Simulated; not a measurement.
# Au4Se8Na4, a composed functional: a self-consistent calculation at fixed positions

Program: an electronic-structure code (development build), plane waves with its own PAW datasets. The cell is disordered. It was generated, and needn't be a real material.

## Input

Lengths are in Å, energies in eV and positions fractional. Keys for the starting density, mixing and convergence are left out.

```yaml
crystal:
  lattice:
    - [7.741376, -0.391457, -1.228568]
    - [-0.285488, 8.462072, -1.715701]
    - [0.059468, 0.284888, 5.93768]
  atoms:
    - { symbol: Au, position: [0.562814, 0.984585, 0.910406] }
    - { symbol: Au, position: [0.410495, 0.60385, 0.771077] }
    - { symbol: Au, position: [0.232783, 0.811044, 0.084033] }
    - { symbol: Au, position: [0.254981, 0.860089, 0.582587] }
    - { symbol: Se, position: [0.503334, 0.048641, 0.368376] }
    - { symbol: Se, position: [0.33634, 0.183509, 0.710283] }
    - { symbol: Se, position: [0.785567, 0.209174, 0.282953] }
    - { symbol: Se, position: [0.362799, 0.405363, 0.082376] }
    - { symbol: Na, position: [0.068855, 0.52539, 0.416219] }
    - { symbol: Na, position: [0.901473, 0.579828, 0.893782] }
    - { symbol: Na, position: [0.15101, 0.158947, 0.236784] }
    - { symbol: Na, position: [0.924947, 0.944088, 0.786913] }
    - { symbol: Se, position: [0.66293, 0.297822, 0.8787] }
    - { symbol: Se, position: [0.585926, 0.75533, 0.202275] }
    - { symbol: Se, position: [0.573937, 0.40261, 0.476443] }
    - { symbol: Se, position: [0.930518, 0.843492, 0.28876] }
kpoints:
  mp_grid: { grid: [3, 2, 3], shift: [0.5, 0.5, 0.5] }
magnetization:
  spin_polarized: false
scf:
  occupations: { method: fermi_dirac }
  lower_state_search: "off"
hamiltonian:
  pseudopotentials: { kind: paw }
  xc: { exchange: { pbe: 0.24, rpbe: 0.76 }, correlation: lyp }
basis:
  ecutwfc: 420
```

## Result

- Free energy: -102328.3533 eV per cell, -6395.5221 eV per atom (its zero depends on the PAW datasets)
- Energy extrapolated to zero smearing: -102328.2117 eV per cell
- Valence electrons: 240
- k-points at the start of the run: 9
- Spin: not polarised

Electrons near each atom are the smooth valence density's integral over a sphere (radii in Å: Au 1.40, Se 1.40, Na 1.40). The spheres may overlap, only waves up to 11 Å⁻¹ are summed, and the values aren't ionic charges.

| Atom | Electrons |
|---|---|
| Au 1 | 17.72 |
| Au 2 | 17.73 |
| Au 3 | 17.74 |
| Au 4 | 17.74 |
| Se 5 | 14.88 |
| Se 6 | 14.95 |
| Se 7 | 14.90 |
| Se 8 | 14.90 |
| Na 9 | 8.20 |
| Na 10 | 8.21 |
| Na 11 | 8.27 |
| Na 12 | 8.22 |
| Se 13 | 14.91 |
| Se 14 | 14.82 |
| Se 15 | 14.90 |
| Se 16 | 14.91 |

Long-wave Fourier components of the smooth valence density, as the integral over the cell of the density times exp(-iG·r), in electrons:

| h k l | d, Å | Re | Im |
|---|---|---|---|
| 0 1 0 | 8.515 | 22.3 | 7.09 |
| 1 0 0 | 7.739 | -52.5 | -15.1 |
| 1 -1 0 | 5.952 | -19.8 | -21.9 |
| 0 0 1 | 5.802 | 11.2 | -11.5 |
| 1 1 0 | 5.525 | 27.3 | 18.3 |
| 0 1 -1 | 5.201 | -7.71 | 18.7 |
| 1 0 -1 | 5.042 | -23.9 | 23.8 |
| 1 1 -1 | 4.523 | -3.95 | 0.65 |
| 0 1 1 | 4.471 | 1.41 | -2.22 |
| 1 0 1 | 4.325 | 6.98 | -13.3 |
| 0 2 0 | 4.258 | -10.2 | 23.7 |
| 1 -1 -1 | 4.174 | -11.3 | 20.6 |
| 1 -1 1 | 4.136 | 13.6 | 16.5 |
| 2 0 0 | 3.869 | 5.95 | 6.60 |

This state isn't known to be the ground state.
